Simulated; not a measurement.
# Li4Ge4Ca2, a composed functional: a self-consistent calculation at fixed positions

Program: an electronic-structure code (development build), plane waves with its own PAW datasets. The cell is a known structure type with other elements put in, then strained and with its atoms displaced. It was generated, and needn't be a real material.

## Input

Lengths are in Å, energies in eV and positions fractional. Keys for the starting density, mixing and convergence are left out.

```yaml
crystal:
  lattice:
    - [6.943075, 0.023506, -0.026242]
    - [0.023506, 6.875091, 0.015111]
    - [-0.015456, 0.0089, 4.079598]
  atoms:
    - { symbol: Li, position: [0.184205, 0.677202, 0.47539] }
    - { symbol: Li, position: [0.318734, 0.17744, 0.495862] }
    - { symbol: Li, position: [0.822135, 0.325072, 0.501012] }
    - { symbol: Li, position: [0.682867, 0.828386, 0.505515] }
    - { symbol: Ge, position: [0.368857, 0.869529, 0.997781] }
    - { symbol: Ge, position: [0.12849, 0.376255, 0.032014] }
    - { symbol: Ge, position: [0.625052, 0.124888, 0.015401] }
    - { symbol: Ge, position: [0.875962, 0.6233, 0.993587] }
    - { symbol: Ca, position: [0.993938, 0.983848, 0.986395] }
    - { symbol: Ca, position: [0.492162, 0.500212, 0.005019] }
kpoints:
  mp_grid: { grid: [2, 2, 3], shift: [0, 0, 0] }
magnetization:
  spin_polarized: false
scf:
  occupations: { method: gaussian, width: 0.2675 }
hamiltonian:
  pseudopotentials: { kind: paw }
  xc:
    exchange: pbe
    correlation: pbe
    exx: [{ coeff: 0.323, omega: 0.534 }, { coeff: 0.052 }]
basis:
  ecutwfc: 420
```

## Result

The hybrid ran on the mesh above. Its free energy and density were then corrected to a 3×3×5 mesh, by adding the change that a PBE run showed between the two meshes.

- Free energy: -21639.3904 eV per cell, -2163.9390 eV per atom (its zero depends on the PAW datasets)
- Valence electrons: 88
- k-points at the start of the run: 8
- Spin: not polarised

Electrons near each atom are the smooth valence density's integral over a sphere (radii in Å: Li 1.40, Ge 1.40, Ca 1.40). The spheres may overlap, only waves up to 11 Å⁻¹ are summed, and the values aren't ionic charges.

| Atom | Electrons |
|---|---|
| Li 1 | 2.70 |
| Li 2 | 2.66 |
| Li 3 | 2.63 |
| Li 4 | 2.64 |
| Ge 5 | 12.96 |
| Ge 6 | 12.95 |
| Ge 7 | 12.92 |
| Ge 8 | 12.97 |
| Ca 9 | 8.66 |
| Ca 10 | 8.67 |

Long-wave Fourier components of the smooth valence density, as its integral over the cell times exp(-iG·r), in electrons:

| h k l | d, Å | Re | Im |
|---|---|---|---|
| 1 0 0 | 6.943 | 0.24 | -0.73 |
| 0 1 0 | 6.875 | -0.48 | 1.16 |
| 1 1 0 | 4.902 | -9.76 | 1.82 |
| 1 -1 0 | 4.869 | -10.6 | -0.04 |
| 0 0 1 | 4.080 | 50.1 | -2.69 |
| 1 0 -1 | 3.529 | 1.48 | -0.51 |
| 0 1 1 | 3.515 | -2.86 | 2.57 |
| 1 0 1 | 3.506 | -1.43 | -0.35 |
| 0 1 -1 | 3.502 | 2.11 | -0.34 |
| 2 0 0 | 3.471 | 5.80 | 1.22 |
| 0 2 0 | 3.438 | 7.01 | 1.33 |
| 1 -1 -1 | 3.140 | -9.04 | -1.76 |
| 1 1 -1 | 3.139 | -7.14 | -0.37 |
| 1 1 1 | 3.132 | -4.45 | 3.00 |

This state isn't known to be the ground state.
